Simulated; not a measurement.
# CaSi6, PBE: a self-consistent calculation at fixed positions

Program: an electronic-structure code (development build), plane waves with its own PAW datasets. The cell is a known structure type with other elements put in, at an estimated volume, with no exact symmetry. It was generated, and needn't be a real material.

## Input

Lengths are in Å, energies in eV and positions fractional. Keys for the starting density, mixing and convergence are left out.

```yaml
crystal:
  lattice:
    - [4.93843833, 0.02042588, 0.03375861]
    - [0.02042588, 4.87168183, 0.0492727]
    - [0.03375861, 0.0492727, 4.90057857]
  atoms:
    - { symbol: Ca, position: [0.511662, 0.499219, 0.484163] }
    - { symbol: Si, position: [0.039066, 0.000424, 0.301159] }
    - { symbol: Si, position: [0.978545, 0.998759, 0.712079] }
    - { symbol: Si, position: [0.332074, 0.987251, 0.991119] }
    - { symbol: Si, position: [0.729612, 0.983167, 0.039575] }
    - { symbol: Si, position: [0.985246, 0.278928, 0.993886] }
    - { symbol: Si, position: [0.018758, 0.72215, 0.03125] }
kpoints:
  mp_grid: { grid: [4, 4, 4], shift: [0.0, 0.0, 0.5] }
magnetization:
  spin_polarized: false
scf:
  occupations: { method: fermi_dirac, width: 0.091 }
  lower_state_search: "off"
hamiltonian:
  pseudopotentials: { kind: paw }
  xc: pbe
basis:
  ecutwfc: 420
```

## Result

- Free energy: -5614.7821 eV per cell, -802.1117 eV per atom (its zero depends on the PAW datasets)
- Energy extrapolated to zero smearing: -5614.7191 eV per cell
- Valence electrons: 34
- k-points at the start of the run: 32
- Spin: not polarised

Electrons near each atom are the smooth valence density's integral over a sphere (radii in Å: Ca 1.40, Si 1.40). The spheres may overlap, only waves up to 11 Å⁻¹ are summed, and the values aren't ionic charges.

| Atom | Electrons |
|---|---|
| Ca 1 | 8.32 |
| Si 2 | 5.18 |
| Si 3 | 4.96 |
| Si 4 | 4.71 |
| Si 5 | 5.44 |
| Si 6 | 4.98 |
| Si 7 | 5.22 |

Long-wave Fourier components of the smooth valence density, as its integral over the cell times exp(-iG·r), in electrons:

| h k l | d, Å | Re | Im |
|---|---|---|---|
| 1 0 0 | 4.938 | 1.00 | 0.58 |
| 0 0 1 | 4.899 | 1.13 | -1.61 |
| 0 1 0 | 4.871 | 1.78 | 0.47 |
| 1 0 1 | 3.502 | 7.47 | 0.20 |
| 0 1 1 | 3.490 | 8.42 | 0.69 |
| 1 1 0 | 3.482 | 8.18 | -0.44 |
| 1 0 -1 | 3.455 | 7.63 | -0.65 |
| 1 -1 0 | 3.454 | 7.56 | -0.36 |
| 0 1 -1 | 3.420 | 7.44 | -0.07 |
| 1 1 1 | 2.871 | -6.28 | 0.00 |
| 1 -1 -1 | 2.829 | -6.25 | 1.13 |
| 1 -1 1 | 2.817 | -6.90 | 0.12 |
| 1 1 -1 | 2.807 | -6.28 | 0.95 |
| 2 0 0 | 2.469 | 6.20 | -0.46 |

This state isn't known to be the ground state.
